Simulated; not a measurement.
# MnCa7S8, LDA: a self-consistent calculation at fixed positions

Program: an electronic-structure code (development build), plane waves with its own PAW datasets. The cell is a crystal's, with a point defect. It was generated, and needn't be a real material.

## Input

Lengths are in Å, energies in eV and positions fractional. Keys for the starting density, mixing and convergence are left out.

```yaml
crystal:
  lattice:
    - [0.0, 5.68820223, 5.68820223]
    - [5.68820223, 0.0, 5.68820223]
    - [5.68820223, 5.68820223, 0.0]
  atoms:
    - { symbol: Mn, position: [0.0, 0.0, 0.0], spin: 4.0 }
    - { symbol: Ca, position: [0.0, 0.0, 0.5] }
    - { symbol: Ca, position: [0.0, 0.5, 0.0] }
    - { symbol: Ca, position: [0.0, 0.5, 0.5] }
    - { symbol: Ca, position: [0.5, 0.0, 0.0] }
    - { symbol: Ca, position: [0.5, 0.0, 0.5] }
    - { symbol: Ca, position: [0.5, 0.5, 0.0] }
    - { symbol: Ca, position: [0.5, 0.5, 0.5] }
    - { symbol: S, position: [0.25, 0.25, 0.25] }
    - { symbol: S, position: [0.25, 0.25, 0.75] }
    - { symbol: S, position: [0.25, 0.75, 0.25] }
    - { symbol: S, position: [0.25, 0.75, 0.75] }
    - { symbol: S, position: [0.75, 0.25, 0.25] }
    - { symbol: S, position: [0.75, 0.25, 0.75] }
    - { symbol: S, position: [0.75, 0.75, 0.25] }
    - { symbol: S, position: [0.75, 0.75, 0.75] }
kpoints:
  mp_grid: { grid: [3, 3, 3], shift: [0.0, 0.0, 0.0] }
magnetization:
  spin_polarized: true
scf:
  occupations: { method: fermi_dirac }
hamiltonian:
  pseudopotentials: { kind: paw }
  xc: lda
basis:
  ecutwfc: 420
total_charge: 1
```

## Result

- Free energy: -23242.6863 eV per cell, -1452.6679 eV per atom (its zero depends on the PAW datasets)
- Energy extrapolated to zero smearing: -23242.6094 eV per cell
- Valence electrons: 132
- k-points at the start of the run: 4
- Spin: collinear
- Total spin moment of the cell: about 4.3 μB

Electrons near each atom are the smooth valence density's integral over a sphere (radii in Å: Mn 1.40, Ca 1.40, S 1.32). The spheres may overlap, only waves up to 11 Å⁻¹ are summed, and the values aren't ionic charges. The spin moments are the program's own, from other spheres that don't overlap.

| Atom | Electrons | Spin moment, μB |
|---|---|---|
| Mn 1 | 13.57 | 4.24 |
| Ca 2 | 8.46 | 0.00 |
| Ca 3 | 8.46 | 0.00 |
| Ca 4 | 8.46 | 0.00 |
| Ca 5 | 8.46 | 0.00 |
| Ca 6 | 8.46 | 0.00 |
| Ca 7 | 8.46 | 0.00 |
| Ca 8 | 8.45 | 0.01 |
| S 9 | 5.32 | -0.01 |
| S 10 | 5.27 | -0.03 |
| S 11 | 5.27 | -0.03 |
| S 12 | 5.27 | -0.03 |
| S 13 | 5.27 | -0.03 |
| S 14 | 5.27 | -0.03 |
| S 15 | 5.27 | -0.03 |
| S 16 | 5.32 | -0.01 |

Long-wave Fourier components of the smooth valence density, as its integral over the cell times exp(-iG·r), in electrons:

| h k l | d, Å | Re | Im |
|---|---|---|---|
| 0 0 1 | 6.568 | 5.06 | 0.00 |
| 0 1 0 | 6.568 | 5.06 | 0.00 |
| 1 0 0 | 6.568 | 5.06 | 0.00 |
| 1 1 1 | 6.568 | 5.06 | 0.00 |
| 0 1 1 | 5.688 | 4.91 | 0.00 |
| 1 0 1 | 5.688 | 4.91 | 0.00 |
| 1 1 0 | 5.688 | 4.91 | 0.00 |
| 0 1 -1 | 4.022 | 4.92 | 0.00 |
| 1 0 -1 | 4.022 | 4.92 | 0.00 |
| 1 1 2 | 4.022 | 4.92 | 0.00 |
| 1 2 1 | 4.022 | 4.92 | 0.00 |
| 1 -1 0 | 4.022 | 4.92 | 0.00 |
| 2 1 1 | 4.022 | 4.92 | 0.00 |
| 1 1 -1 | 3.430 | 4.80 | 0.00 |

This state isn't known to be the ground state.
